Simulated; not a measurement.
# Fe2Nb2O8, r2SCAN: a self-consistent calculation at fixed positions

Program: an electronic-structure code (development build), plane waves with its own PAW datasets. The cell is strained, with displaced atoms. It was generated, and needn't be a real material.

## Input

Lengths are in Å, energies in eV and positions fractional. Keys for the starting density, mixing and convergence are left out.

```yaml
crystal:
  lattice:
    - [4.851761, 0.052086, -0.119428]
    - [0.058503, 5.489186, 0.093891]
    - [-0.115658, 0.077598, 4.406038]
  atoms:
    - { symbol: Fe, position: [0.291788, 0.681093, 0.504507] }
    - { symbol: Fe, position: [0.779902, 0.344194, 0.528461] }
    - { symbol: Nb, position: [0.250703, 0.193718, 0.027662] }
    - { symbol: Nb, position: [0.778636, 0.803071, 0.027762] }
    - { symbol: O, position: [0.940242, 0.079521, 0.769658] }
    - { symbol: O, position: [0.609878, 0.084447, 0.230239] }
    - { symbol: O, position: [0.105719, 0.909697, 0.235756] }
    - { symbol: O, position: [0.471048, 0.863358, 0.793052] }
    - { symbol: O, position: [0.464646, 0.359609, 0.733096] }
    - { symbol: O, position: [0.09996, 0.393476, 0.298219] }
    - { symbol: O, position: [0.546907, 0.631426, 0.227475] }
    - { symbol: O, position: [0.907843, 0.623076, 0.739787] }
kpoints:
  mp_grid: { grid: [4, 4, 4], shift: [0.0, 0.0, 0.0] }
magnetization:
  spin_polarized: false
scf:
  occupations: { method: tetrahedron }
  lower_state_search: "off"
hamiltonian:
  pseudopotentials: { kind: paw }
  xc: r2scan
basis:
  ecutwfc: 500
```

## Result

- Free energy: -22648.6771 eV per cell, -1887.3898 eV per atom (its zero depends on the PAW datasets)
- Valence electrons: 106
- k-points at the start of the run: 36
- Spin: not polarised

Electrons near each atom are the smooth valence density's integral over a sphere (radii in Å: Fe 1.40, Nb 1.40, O 0.95). The spheres may overlap, only waves up to 11 Å⁻¹ are summed, and the values aren't ionic charges.

| Atom | Electrons |
|---|---|
| Fe 1 | 16.57 |
| Fe 2 | 16.55 |
| Nb 3 | 12.28 |
| Nb 4 | 13.46 |
| O 5 | 5.83 |
| O 6 | 5.81 |
| O 7 | 5.93 |
| O 8 | 5.89 |
| O 9 | 5.80 |
| O 10 | 5.86 |
| O 11 | 5.95 |
| O 12 | 5.89 |

Long-wave Fourier components of the smooth valence density, as its integral over the cell times exp(-iG·r), in electrons:

| h k l | d, Å | Re | Im |
|---|---|---|---|
| 0 1 0 | 5.486 | -4.43 | 3.11 |
| 1 0 0 | 4.846 | -1.13 | 1.44 |
| 0 0 1 | 4.400 | -7.06 | -0.27 |
| 1 1 0 | 3.674 | 6.88 | -5.45 |
| 1 -1 0 | 3.591 | -3.88 | 3.93 |
| 0 1 1 | 3.493 | 21.7 | -1.68 |
| 0 1 -1 | 3.374 | 18.5 | 4.03 |
| 1 0 -1 | 3.344 | 5.28 | 0.91 |
| 1 0 1 | 3.177 | -5.59 | 1.09 |
| 1 -1 -1 | 2.870 | 25.9 | -1.65 |
| 1 1 -1 | 2.841 | -28.3 | 2.19 |
| 1 1 1 | 2.799 | -26.9 | 7.93 |
| 0 2 0 | 2.743 | -14.9 | 2.19 |
| 1 -1 1 | 2.702 | 32.5 | -5.22 |

This state isn't known to be the ground state.
